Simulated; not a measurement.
# Rb2Fe4S6, PBE: a self-consistent calculation at fixed positions

Program: an electronic-structure code (development build), plane waves with its own PAW datasets. The cell is disordered. It was generated, and needn't be a real material.

## Input

Lengths are in Å, energies in eV and positions fractional. Keys for the starting density, mixing and convergence are left out.

```yaml
crystal:
  lattice:
    - [7.43004, -1.822511, 0.382185]
    - [0.350281, 7.683075, 1.2271]
    - [0.422416, -0.555896, 5.361766]
  atoms:
    - { symbol: Rb, position: [0.594612, 0.483516, 0.492185] }
    - { symbol: Rb, position: [0.915886, 0.310265, 0.933977] }
    - { symbol: Fe, position: [0.243481, 0.690566, 0.823069] }
    - { symbol: Fe, position: [0.803436, 0.916636, 0.511177] }
    - { symbol: Fe, position: [0.907619, 0.818687, 0.010713] }
    - { symbol: Fe, position: [0.209981, 0.047343, 0.698765] }
    - { symbol: S, position: [0.128067, 0.054861, 0.229504] }
    - { symbol: S, position: [0.44716, 0.030334, 0.270963] }
    - { symbol: S, position: [0.112879, 0.739972, 0.38907] }
    - { symbol: S, position: [0.54489, 0.045218, 0.799868] }
    - { symbol: S, position: [0.192708, 0.372667, 0.342285] }
    - { symbol: S, position: [0.54564, 0.75492, 0.032538] }
kpoints:
  mp_grid: { grid: [3, 3, 4], shift: [0.0, 0.0, 0.5] }
magnetization:
  spin_polarized: false
scf:
  occupations: { method: fermi_dirac }
  lower_state_search: "off"
hamiltonian:
  pseudopotentials: { kind: paw }
  xc: pbe
basis:
  ecutwfc: 420
```

## Result

- Free energy: -29856.8937 eV per cell, -2488.0745 eV per atom (its zero depends on the PAW datasets)
- Energy extrapolated to zero smearing: -29856.3536 eV per cell
- Valence electrons: 118
- k-points at the start of the run: 18
- Spin: not polarised

Electrons near each atom are the smooth valence density's integral over a sphere (radii in Å: Rb 1.40, Fe 1.40, S 1.32). The spheres may overlap, only waves up to 11 Å⁻¹ are summed, and the values aren't ionic charges.

| Atom | Electrons |
|---|---|
| Rb 1 | 7.46 |
| Rb 2 | 7.47 |
| Fe 3 | 14.91 |
| Fe 4 | 14.94 |
| Fe 5 | 15.02 |
| Fe 6 | 15.01 |
| S 7 | 5.10 |
| S 8 | 5.03 |
| S 9 | 5.00 |
| S 10 | 5.06 |
| S 11 | 5.04 |
| S 12 | 5.04 |

Long-wave Fourier components of the smooth valence density, as its integral over the cell times exp(-iG·r), in electrons:

| h k l | d, Å | Re | Im |
|---|---|---|---|
| 0 1 0 | 7.627 | 29.0 | 25.3 |
| 1 0 0 | 7.429 | 16.6 | -9.95 |
| 1 -1 0 | 5.929 | 12.2 | -4.87 |
| 0 0 1 | 5.325 | 1.00 | 15.9 |
| 1 1 0 | 4.869 | 4.84 | 8.79 |
| 1 0 1 | 4.708 | 21.4 | -1.69 |
| 0 1 1 | 4.559 | -10.2 | 16.3 |
| 0 1 -1 | 4.196 | -0.27 | 3.52 |
| 1 -1 1 | 4.090 | -10.4 | -9.66 |
| 1 0 -1 | 4.028 | -4.91 | -3.17 |
| 1 1 1 | 3.927 | 7.15 | 8.89 |
| 1 -1 -1 | 3.845 | -15.3 | 10.1 |
| 0 2 0 | 3.813 | 2.31 | 7.65 |
| 2 0 0 | 3.714 | -17.4 | 1.38 |

This state isn't known to be the ground state.
